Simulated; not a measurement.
# Au6Ge2Sr2, PBE: a self-consistent calculation at fixed positions

Program: an electronic-structure code (development build), plane waves with its own PAW datasets. The cell is a slab in vacuum. It was generated, and needn't be a real material.

## Input

Lengths are in Å, energies in eV and positions fractional. Keys for the starting density, mixing and convergence are left out.

```yaml
crystal:
  lattice:
    - [6.407746, 0.0, 0.0]
    - [0.010957, 5.577809, 0.0]
    - [0.0, 0.0, 18.503928]
  atoms:
    - { symbol: Au, position: [0.498445, 0.50631, 0.302984] }
    - { symbol: Au, position: [0.996267, 0.494943, 0.302793] }
    - { symbol: Au, position: [0.991804, 0.503929, 0.129925] }
    - { symbol: Au, position: [0.496667, 0.500785, 0.128268] }
    - { symbol: Au, position: [0.252922, 0.827967, 0.043801] }
    - { symbol: Au, position: [0.739846, 0.178493, 0.213072] }
    - { symbol: Ge, position: [0.253506, 0.269941, 0.043723] }
    - { symbol: Ge, position: [0.743598, 0.737832, 0.216002] }
    - { symbol: Sr, position: [0.752795, 0.998822, 0.040535] }
    - { symbol: Sr, position: [0.246204, 0.011954, 0.216083] }
kpoints:
  mp_grid: { grid: [3, 3, 1], shift: [0.0, 0.0, 0.0] }
magnetization:
  spin_polarized: false
scf:
  occupations: { method: fermi_dirac }
  lower_state_search: "off"
hamiltonian:
  pseudopotentials: { kind: paw }
  xc: pbe
basis:
  ecutwfc: 420
```

## Result

- Free energy: -94576.2783 eV per cell, -9457.6278 eV per atom (its zero depends on the PAW datasets)
- Energy extrapolated to zero smearing: -94576.2044 eV per cell
- Valence electrons: 162
- k-points at the start of the run: 5
- Spin: not polarised

Electrons near each atom are the smooth valence density's integral over a sphere (radii in Å: Au 1.40, Ge 1.40, Sr 1.40). The spheres may overlap, only waves up to 11 Å⁻¹ are summed, and the values aren't ionic charges.

| Atom | Electrons |
|---|---|
| Au 1 | 17.72 |
| Au 2 | 17.70 |
| Au 3 | 17.84 |
| Au 4 | 17.87 |
| Au 5 | 17.83 |
| Au 6 | 17.89 |
| Ge 7 | 12.91 |
| Ge 8 | 13.05 |
| Sr 9 | 7.93 |
| Sr 10 | 7.94 |

Long-wave Fourier components of the smooth valence density, as its integral over the cell times exp(-iG·r), in electrons:

| h k l | d, Å | Re | Im |
|---|---|---|---|
| 0 0 1 | 18.504 | 63.6 | -115 |
| 0 0 2 | 9.252 | -32.0 | -51.8 |
| 1 0 0 | 6.408 | -1.87 | 0.41 |
| 0 0 3 | 6.168 | 5.26 | -1.61 |
| 1 0 1 | 6.055 | 14.7 | -14.5 |
| 1 0 -1 | 6.055 | -16.4 | -17.2 |
| 0 1 0 | 5.578 | -38.3 | -0.20 |
| 0 1 1 | 5.340 | 2.36 | 38.8 |
| 0 1 -1 | 5.340 | 5.90 | -35.9 |
| 1 0 2 | 5.268 | -1.07 | -36.1 |
| 1 0 -2 | 5.268 | 2.02 | -37.7 |
| 0 1 2 | 4.777 | 25.3 | 3.68 |
| 0 1 -2 | 4.777 | 25.7 | 4.02 |
| 0 0 4 | 4.626 | 13.9 | -30.4 |

This state isn't known to be the ground state.
